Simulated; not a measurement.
# B16P15, r2SCAN: a self-consistent calculation at fixed positions

Program: an electronic-structure code (development build), plane waves with its own PAW datasets. The cell is a crystal's, with a point defect. It was generated, and needn't be a real material.

## Input

Lengths are in Å, energies in eV and positions fractional. Keys for the starting density, mixing and convergence are left out.

```yaml
crystal:
  lattice:
    - [-4.59948352, 4.59948352, 4.59948352]
    - [4.59948352, -4.59948352, 4.59948352]
    - [4.59948352, 4.59948352, -4.59948352]
  atoms:
    - { symbol: B, position: [0.0, 0.0, 0.0], spin: -0.25 }
    - { symbol: B, position: [0.0, 0.25, 0.75], spin: -0.25 }
    - { symbol: B, position: [0.0, 0.5, 0.5] }
    - { symbol: B, position: [0.0, 0.75, 0.25] }
    - { symbol: B, position: [0.25, 0.0, 0.75], spin: -0.25 }
    - { symbol: B, position: [0.25, 0.25, 0.5] }
    - { symbol: B, position: [0.25, 0.5, 0.25] }
    - { symbol: B, position: [0.25, 0.75, 0.0] }
    - { symbol: B, position: [0.5, 0.0, 0.5] }
    - { symbol: B, position: [0.5, 0.25, 0.25] }
    - { symbol: B, position: [0.5, 0.5, 0.0] }
    - { symbol: B, position: [0.5, 0.75, 0.75] }
    - { symbol: B, position: [0.75, 0.0, 0.25] }
    - { symbol: B, position: [0.75, 0.25, 0.0] }
    - { symbol: B, position: [0.75, 0.5, 0.75] }
    - { symbol: B, position: [0.75, 0.75, 0.5], spin: 0.25 }
    - { symbol: P, position: [0.25, 0.25, 0.25] }
    - { symbol: P, position: [0.25, 0.5, 0.0] }
    - { symbol: P, position: [0.25, 0.75, 0.75] }
    - { symbol: P, position: [0.25, 0.0, 0.5] }
    - { symbol: P, position: [0.5, 0.25, 0.0] }
    - { symbol: P, position: [0.5, 0.5, 0.75] }
    - { symbol: P, position: [0.5, 0.75, 0.5] }
    - { symbol: P, position: [0.5, 0.0, 0.25] }
    - { symbol: P, position: [0.75, 0.25, 0.75] }
    - { symbol: P, position: [0.75, 0.5, 0.5] }
    - { symbol: P, position: [0.75, 0.75, 0.25] }
    - { symbol: P, position: [0.75, 0.0, 0.0] }
    - { symbol: P, position: [0.0, 0.25, 0.5] }
    - { symbol: P, position: [0.0, 0.5, 0.25] }
    - { symbol: P, position: [0.0, 0.75, 0.0] }
kpoints:
  mp_grid: { grid: [3, 3, 3], shift: [0.5, 0.5, 0.5] }
magnetization:
  spin_polarized: true
scf:
  occupations: { method: fermi_dirac }
  lower_state_search: "off"
hamiltonian:
  pseudopotentials: { kind: paw }
  xc: r2scan
basis:
  ecutwfc: 500
```

## Result

- Free energy: -13901.0039 eV per cell, -448.4195 eV per atom (its zero depends on the PAW datasets)
- Valence electrons: 123
- Spin: collinear
- Total spin moment of the cell: about -0.9 μB

Electrons near each atom are the smooth valence density's integral over a sphere (radii in Å: B 1.15, P 1.39). The spheres may overlap, only waves up to 11 Å⁻¹ are summed, and the values aren't ionic charges. The spin moments are the program's own, from other spheres that don't overlap.

| Atom | Electrons | Spin moment, μB |
|---|---|---|
| B 1 | 2.86 | -0.15 |
| B 2 | 2.86 | -0.15 |
| B 3 | 3.19 | -0.01 |
| B 4 | 3.19 | -0.01 |
| B 5 | 2.86 | -0.15 |
| B 6 | 3.19 | -0.01 |
| B 7 | 3.19 | 0.00 |
| B 8 | 3.19 | -0.01 |
| B 9 | 3.19 | -0.01 |
| B 10 | 3.19 | 0.00 |
| B 11 | 3.19 | 0.00 |
| B 12 | 3.19 | -0.01 |
| B 13 | 3.19 | -0.01 |
| B 14 | 3.19 | -0.01 |
| B 15 | 3.19 | -0.01 |
| B 16 | 2.84 | 0.11 |
| P 17 | 5.10 | 0.00 |
| P 18 | 5.10 | 0.00 |
| P 19 | 5.10 | 0.00 |
| P 20 | 5.10 | 0.00 |
| P 21 | 5.10 | 0.00 |
| P 22 | 5.11 | 0.00 |
| P 23 | 5.10 | 0.00 |
| P 24 | 5.11 | 0.00 |
| P 25 | 5.10 | 0.00 |
| P 26 | 5.10 | 0.00 |
| P 27 | 5.10 | 0.00 |
| P 28 | 5.10 | 0.00 |
| P 29 | 5.10 | 0.00 |
| P 30 | 5.11 | 0.00 |
| P 31 | 5.10 | 0.00 |

Long-wave Fourier components of the smooth valence density, as its integral over the cell times exp(-iG·r), in electrons:

| h k l | d, Å | Re | Im |
|---|---|---|---|
| 0 0 1 | 6.505 | 0.01 | -3.95 |
| 0 1 0 | 6.505 | -3.95 | -0.01 |
| 0 1 -1 | 6.505 | 0.00 | 3.97 |
| 1 0 0 | 6.505 | -3.95 | -0.01 |
| 1 0 -1 | 6.505 | 0.00 | 3.97 |
| 1 -1 0 | 6.505 | -3.97 | 0.00 |
| 1 1 -1 | 4.599 | -0.02 | 3.17 |
| 1 -1 1 | 4.599 | 0.02 | -3.17 |
| 1 -1 -1 | 4.599 | 0.02 | 3.17 |
| 0 1 1 | 3.756 | -0.09 | -2.53 |
| 0 1 -2 | 3.756 | 2.56 | -0.11 |
| 0 2 -1 | 3.756 | -0.11 | 2.56 |
| 1 0 1 | 3.756 | -0.09 | -2.53 |
| 1 0 -2 | 3.756 | 2.56 | -0.11 |

This state isn't known to be the ground state.
